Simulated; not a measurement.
# NaScSe2, a composed functional: a self-consistent calculation at fixed positions

Program: an electronic-structure code (development build), plane waves with its own PAW datasets. The cell is strained, with displaced atoms. It was generated, and needn't be a real material.

## Input

Lengths are in Å, energies in eV and positions fractional. Keys for the starting density, mixing and convergence are left out.

```yaml
crystal:
  lattice:
    - [2.006824, 3.435289, -0.010918]
    - [-2.006067, 3.434852, -0.001743]
    - [-0.016413, -2.302918, 7.016551]
  atoms:
    - { symbol: Na, position: [0.988127, 0.000567, 0.996147] }
    - { symbol: Sc, position: [0.506972, 0.500376, 0.496387] }
    - { symbol: Se, position: [0.23826, 0.247762, 0.705054] }
    - { symbol: Se, position: [0.757345, 0.747132, 0.279316] }
kpoints:
  mp_grid: { grid: [5, 5, 3], shift: [0.0, 0.0, 0.5] }
magnetization:
  spin_polarized: false
scf:
  occupations: { method: fermi_dirac, width: 0.1333 }
  lower_state_search: "off"
hamiltonian:
  pseudopotentials: { kind: paw }
  xc: { exchange: b88, correlation: pbe }
basis:
  ecutwfc: 420
```

## Result

- Free energy: -14596.2542 eV per cell, -3649.0636 eV per atom (its zero depends on the PAW datasets)
- Energy extrapolated to zero smearing: -14596.2534 eV per cell
- Valence electrons: 52
- k-points at the start of the run: 38
- Spin: not polarised

Electrons near each atom are the smooth valence density's integral over a sphere (radii in Å: Na 1.40, Sc 1.40, Se 1.40). The spheres may overlap, only waves up to 11 Å⁻¹ are summed, and the values aren't ionic charges.

| Atom | Electrons |
|---|---|
| Na 1 | 8.23 |
| Sc 2 | 9.44 |
| Se 3 | 15.11 |
| Se 4 | 15.09 |

Long-wave Fourier components of the smooth valence density, as its integral over the cell times exp(-iG·r), in electrons:

| h k l | d, Å | Re | Im |
|---|---|---|---|
| 0 0 1 | 7.012 | -8.19 | -0.36 |
| 0 0 2 | 3.506 | -7.31 | -1.45 |
| 1 0 0 | 3.416 | 1.48 | 0.84 |
| 1 1 -1 | 3.392 | 4.23 | 0.72 |
| 1 0 -1 | 3.297 | -9.27 | 0.71 |
| 0 1 -1 | 3.289 | -8.93 | 0.39 |
| 1 1 0 | 3.262 | -9.51 | -0.52 |
| 0 1 1 | 2.896 | 33.4 | 1.61 |
| 1 0 1 | 2.886 | 32.9 | 1.80 |
| 1 1 -2 | 2.881 | 32.0 | -1.74 |
| 1 0 -2 | 2.683 | 8.65 | 0.01 |
| 0 1 -2 | 2.672 | 9.75 | -0.80 |
| 1 1 1 | 2.656 | 6.40 | 1.19 |
| 0 0 3 | 2.337 | 12.4 | 1.80 |

This state isn't known to be the ground state.
